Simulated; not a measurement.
# Ti2In2S4O2, PBE with spin-orbit coupling: a self-consistent calculation at fixed positions

Program: an electronic-structure code (development build), plane waves with its own PAW datasets. The cell is a known structure type with other elements put in, at an estimated volume. It was generated, and needn't be a real material.

## Input

Lengths are in Å, energies in eV and positions fractional. Keys for the starting density, mixing and convergence are left out.

```yaml
crystal:
  lattice:
    - [3.723923, 0.0, 0.0]
    - [0.0, 3.729553, 0.0]
    - [0.0, 0.0, 11.873233]
  atoms:
    - { symbol: Ti, position: [0.25, 0.25, 0.09877] }
    - { symbol: Ti, position: [0.75, 0.75, 0.90123] }
    - { symbol: In, position: [0.25, 0.25, 0.60793] }
    - { symbol: In, position: [0.75, 0.75, 0.39207] }
    - { symbol: S, position: [0.25, 0.25, 0.4081] }
    - { symbol: S, position: [0.75, 0.75, 0.5919] }
    - { symbol: S, position: [0.25, 0.25, 0.7956] }
    - { symbol: S, position: [0.75, 0.75, 0.2044] }
    - { symbol: O, position: [0.75, 0.25, 0.0] }
    - { symbol: O, position: [0.25, 0.75, 0.0] }
kpoints:
  mp_grid: { grid: [5, 5, 2], shift: [0.5, 0.5, 0.5] }
magnetization:
  noncollinear: true
  spin_orbit: true
scf:
  occupations: { method: fermi_dirac }
hamiltonian:
  pseudopotentials: { kind: paw_fr }
  xc: pbe
basis:
  ecutwfc: 420
```

## Result

- Free energy: -20947.4980 eV per cell, -2094.7498 eV per atom (its zero depends on the PAW datasets)
- Energy extrapolated to zero smearing: -20947.3677 eV per cell
- Valence electrons: 86
- k-points at the start of the run: 9
- Spin: spinor wavefunctions, with every site's spin moment under 0.01 μB

Electrons near each atom are the smooth valence density's integral over a sphere (radii in Å: Ti 1.40, In 1.40, S 1.32, O 0.95). The spheres may overlap, only waves up to 11 Å⁻¹ are summed, and the values aren't ionic charges.

| Atom | Electrons |
|---|---|
| Ti 1 | 10.60 |
| Ti 2 | 10.60 |
| In 3 | 11.80 |
| In 4 | 11.80 |
| S 5 | 5.54 |
| S 6 | 5.54 |
| S 7 | 5.42 |
| S 8 | 5.42 |
| O 9 | 5.61 |
| O 10 | 5.61 |

Long-wave Fourier components of the smooth valence density, as its integral over the cell times exp(-iG·r), in electrons:

| h k l | d, Å | Re | Im |
|---|---|---|---|
| 0 0 1 | 11.873 | 4.85 | 0.00 |
| 0 0 2 | 5.937 | 18.2 | 0.00 |
| 0 0 3 | 3.958 | 9.01 | 0.00 |
| 0 1 1 | 3.558 | 4.19 | 0.00 |
| 0 1 -1 | 3.558 | -4.19 | 0.00 |
| 1 0 1 | 3.553 | 4.18 | 0.00 |
| 1 0 -1 | 3.553 | -4.18 | 0.00 |
| 0 1 2 | 3.158 | -21.1 | 0.00 |
| 0 1 -2 | 3.158 | 21.1 | 0.00 |
| 1 0 2 | 3.155 | -21.1 | 0.00 |
| 1 0 -2 | 3.155 | 21.1 | 0.00 |
| 0 0 4 | 2.968 | -17.0 | 0.00 |
| 0 1 3 | 2.714 | -7.69 | 0.00 |
| 0 1 -3 | 2.714 | 7.69 | 0.00 |

A later search on this cell and these settings reached a state 30 meV per atom lower, so the state above isn't the ground state.
